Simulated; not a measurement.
# YBaCo2N5, r2SCAN: a self-consistent calculation at fixed positions

Program: an electronic-structure code (development build), plane waves with its own PAW datasets. The cell is a known structure type with other elements put in, at an estimated volume. It was generated, and needn't be a real material.

## Input

Lengths are in Å, energies in eV and positions fractional. Keys for the starting density, mixing and convergence are left out.

```yaml
crystal:
  lattice:
    - [3.977116, 0.0, 0.0]
    - [0.0, 3.957035, 0.0]
    - [0.0, 0.0, 7.649474]
  atoms:
    - { symbol: "Y", position: [0.0, 0.0, 0.5] }
    - { symbol: Ba, position: [0.0, 0.0, 0.0] }
    - { symbol: Co, position: [0.5, 0.5, 0.26399] }
    - { symbol: Co, position: [0.5, 0.5, 0.73601] }
    - { symbol: "N", position: [0.5, 0.5, 0.0] }
    - { symbol: "N", position: [0.5, 0.0, 0.3137] }
    - { symbol: "N", position: [0.5, 0.0, 0.6863] }
    - { symbol: "N", position: [0.0, 0.5, 0.3127] }
    - { symbol: "N", position: [0.0, 0.5, 0.6873] }
kpoints:
  mp_grid: { grid: [5, 5, 3], shift: [0.0, 0.5, 0.0] }
magnetization:
  spin_polarized: false
scf:
  occupations: { method: gaussian, width: 0.0158 }
  lower_state_search: "off"
hamiltonian:
  pseudopotentials: { kind: paw }
  xc: r2scan
basis:
  ecutwfc: 500
```

## Result

- Free energy: -22010.7453 eV per cell, -2445.6384 eV per atom (its zero depends on the PAW datasets)
- Energy extrapolated to zero smearing: -22010.7438 eV per cell
- Valence electrons: 80
- k-points at the start of the run: 18
- Spin: not polarised

Electrons near each atom are the smooth valence density's integral over a sphere (radii in Å: Y 1.40, Ba 1.40, Co 1.39, N 1.02). The spheres may overlap, only waves up to 11 Å⁻¹ are summed, and the values aren't ionic charges.

| Atom | Electrons |
|---|---|
| Y 1 | 8.97 |
| Ba 2 | 7.38 |
| Co 3 | 16.98 |
| Co 4 | 16.98 |
| N 5 | 4.64 |
| N 6 | 4.69 |
| N 7 | 4.69 |
| N 8 | 4.68 |
| N 9 | 4.68 |

Long-wave Fourier components of the smooth valence density, as its integral over the cell times exp(-iG·r), in electrons:

| h k l | d, Å | Re | Im |
|---|---|---|---|
| 0 0 1 | 7.649 | -6.68 | 0.00 |
| 1 0 0 | 3.977 | -19.9 | 0.00 |
| 0 1 0 | 3.957 | -19.9 | 0.00 |
| 0 0 2 | 3.825 | -22.8 | 0.00 |
| 1 0 1 | 3.529 | -3.25 | 0.00 |
| 1 0 -1 | 3.529 | -3.25 | 0.00 |
| 0 1 1 | 3.515 | -3.33 | 0.00 |
| 0 1 -1 | 3.515 | -3.33 | 0.00 |
| 1 1 0 | 2.805 | 22.2 | 0.00 |
| 1 -1 0 | 2.805 | 22.2 | 0.00 |
| 1 0 2 | 2.757 | 27.9 | 0.00 |
| 1 0 -2 | 2.757 | 27.9 | 0.00 |
| 0 1 2 | 2.750 | 28.0 | 0.00 |
| 0 1 -2 | 2.750 | 28.0 | 0.00 |

This state isn't known to be the ground state.
